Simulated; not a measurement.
# Sc4Pt6Si4, r2SCAN: a self-consistent calculation at fixed positions

Program: an electronic-structure code (development build), plane waves with its own PAW datasets. The cell is strained, with displaced atoms. It was generated, and needn't be a real material.

## Input

Lengths are in Å, energies in eV and positions fractional. Keys for the starting density, mixing and convergence are left out.

```yaml
crystal:
  lattice:
    - [6.096578, -0.0583, -0.039708]
    - [-0.079709, 8.711069, 0.012327]
    - [-0.02522, 0.005727, 3.861904]
  atoms:
    - { symbol: Sc, position: [0.389395, 0.143403, 0.977562] }
    - { symbol: Sc, position: [0.631562, 0.841084, 0.019636] }
    - { symbol: Sc, position: [0.903023, 0.333316, 0.041829] }
    - { symbol: Sc, position: [0.111888, 0.675071, 0.977974] }
    - { symbol: Pt, position: [0.199722, 0.411336, 0.485779] }
    - { symbol: Pt, position: [0.813813, 0.564296, 0.503499] }
    - { symbol: Pt, position: [0.687757, 0.080692, 0.472837] }
    - { symbol: Pt, position: [0.316094, 0.906622, 0.473308] }
    - { symbol: Pt, position: [0.96933, 0.007873, 0.955193] }
    - { symbol: Pt, position: [0.479447, 0.48194, 0.968054] }
    - { symbol: Si, position: [0.089947, 0.145334, 0.482476] }
    - { symbol: Si, position: [0.907214, 0.849152, 0.482442] }
    - { symbol: Si, position: [0.551409, 0.368, 0.516285] }
    - { symbol: Si, position: [0.436282, 0.648942, 0.4967] }
kpoints:
  mp_grid: { grid: [3, 2, 5], shift: [0.0, 0.0, 0.5] }
magnetization:
  spin_polarized: false
scf:
  occupations: { method: fermi_dirac }
  lower_state_search: "off"
hamiltonian:
  pseudopotentials: { kind: paw }
  xc: r2scan
basis:
  ecutwfc: 500
```

## Result

- Free energy: -86352.3399 eV per cell, -6168.0243 eV per atom (its zero depends on the PAW datasets)
- Energy extrapolated to zero smearing: -86352.2990 eV per cell
- Valence electrons: 168
- k-points at the start of the run: 16
- Spin: not polarised

Electrons near each atom are the smooth valence density's integral over a sphere (radii in Å: Sc 1.40, Pt 1.40, Si 1.40). The spheres may overlap, only waves up to 11 Å⁻¹ are summed, and the values aren't ionic charges.

| Atom | Electrons |
|---|---|
| Sc 1 | 9.80 |
| Sc 2 | 9.99 |
| Sc 3 | 9.78 |
| Sc 4 | 9.70 |
| Pt 5 | 17.62 |
| Pt 6 | 17.40 |
| Pt 7 | 17.43 |
| Pt 8 | 17.36 |
| Pt 9 | 17.68 |
| Pt 10 | 17.78 |
| Si 11 | 4.24 |
| Si 12 | 4.21 |
| Si 13 | 5.05 |
| Si 14 | 4.20 |

Long-wave Fourier components of the smooth valence density, as its integral over the cell times exp(-iG·r), in electrons:

| h k l | d, Å | Re | Im |
|---|---|---|---|
| 0 1 0 | 8.710 | 0.92 | -2.78 |
| 1 0 0 | 6.095 | -0.75 | 0.72 |
| 1 -1 0 | 5.038 | 1.54 | 4.81 |
| 1 1 0 | 4.951 | 1.52 | 5.11 |
| 0 2 0 | 4.355 | 40.1 | 5.31 |
| 0 0 1 | 3.862 | -4.11 | -0.13 |
| 1 -2 0 | 3.575 | -22.8 | 8.07 |
| 0 1 1 | 3.534 | 1.65 | -2.12 |
| 0 1 -1 | 3.527 | 3.49 | 1.08 |
| 1 2 0 | 3.513 | 17.9 | 1.68 |
| 1 0 -1 | 3.281 | 0.27 | 0.10 |
| 1 0 1 | 3.243 | 2.88 | 1.95 |
| 1 -1 -1 | 3.083 | 20.4 | -6.31 |
| 1 1 -1 | 3.058 | 24.9 | -0.46 |

This state isn't known to be the ground state.
